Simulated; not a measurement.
# F2ZnCd, a composed functional: a self-consistent calculation at fixed positions

Program: an electronic-structure code (development build), plane waves with its own PAW datasets. The cell is a known structure type with other elements put in, at an estimated volume. It was generated, and needn't be a real material.

## Input

Lengths are in Å, energies in eV and positions fractional. Keys for the starting density, mixing and convergence are left out.

```yaml
crystal:
  lattice:
    - [2.771519, 0.0, 0.0]
    - [0.0, 2.771519, 0.0]
    - [0.0, 0.0, 6.919241]
  atoms:
    - { symbol: F, position: [0.5, 0.5, 0.23] }
    - { symbol: F, position: [0.5, 0.5, 0.77] }
    - { symbol: Zn, position: [0.0, 0.0, 0.0] }
    - { symbol: Cd, position: [0.0, 0.0, 0.5] }
kpoints:
  mp_grid: { grid: [6, 6, 3], shift: [0.0, 0.0, 0.0] }
magnetization:
  spin_polarized: false
scf:
  occupations: { method: fermi_dirac }
  lower_state_search: "off"
hamiltonian:
  pseudopotentials: { kind: paw }
  xc: { exchange: r2scan, correlation: pbe }
basis:
  ecutwfc: 500
```

## Result

- Free energy: -13211.2355 eV per cell, -3302.8089 eV per atom (its zero depends on the PAW datasets)
- Energy extrapolated to zero smearing: -13211.2115 eV per cell
- Valence electrons: 46
- k-points at the start of the run: 20
- Spin: not polarised

Electrons near each atom are the smooth valence density's integral over a sphere (radii in Å: F 0.96, Zn 1.40, Cd 1.40). The spheres may overlap, only waves up to 11 Å⁻¹ are summed, and the values aren't ionic charges.

| Atom | Electrons |
|---|---|
| F 1 | 6.69 |
| F 2 | 6.69 |
| Zn 3 | 10.79 |
| Cd 4 | 18.67 |

Long-wave Fourier components of the smooth valence density, as its integral over the cell times exp(-iG·r), in electrons:

| h k l | d, Å | Re | Im |
|---|---|---|---|
| 0 0 1 | 6.919 | -5.62 | 0.00 |
| 0 0 2 | 3.460 | 12.2 | 0.00 |
| 0 1 0 | 2.772 | 10.2 | 0.00 |
| 1 0 0 | 2.772 | 10.2 | 0.00 |
| 0 1 1 | 2.573 | -5.57 | 0.00 |
| 0 1 -1 | 2.573 | -5.57 | 0.00 |
| 1 0 1 | 2.573 | -5.57 | 0.00 |
| 1 0 -1 | 2.573 | -5.57 | 0.00 |
| 0 0 3 | 2.306 | -7.13 | 0.00 |
| 0 1 2 | 2.163 | 25.5 | 0.00 |
| 0 1 -2 | 2.163 | 25.5 | 0.00 |
| 1 0 2 | 2.163 | 25.5 | 0.00 |
| 1 0 -2 | 2.163 | 25.5 | 0.00 |
| 1 1 0 | 1.960 | 23.2 | 0.00 |

This state isn't known to be the ground state.
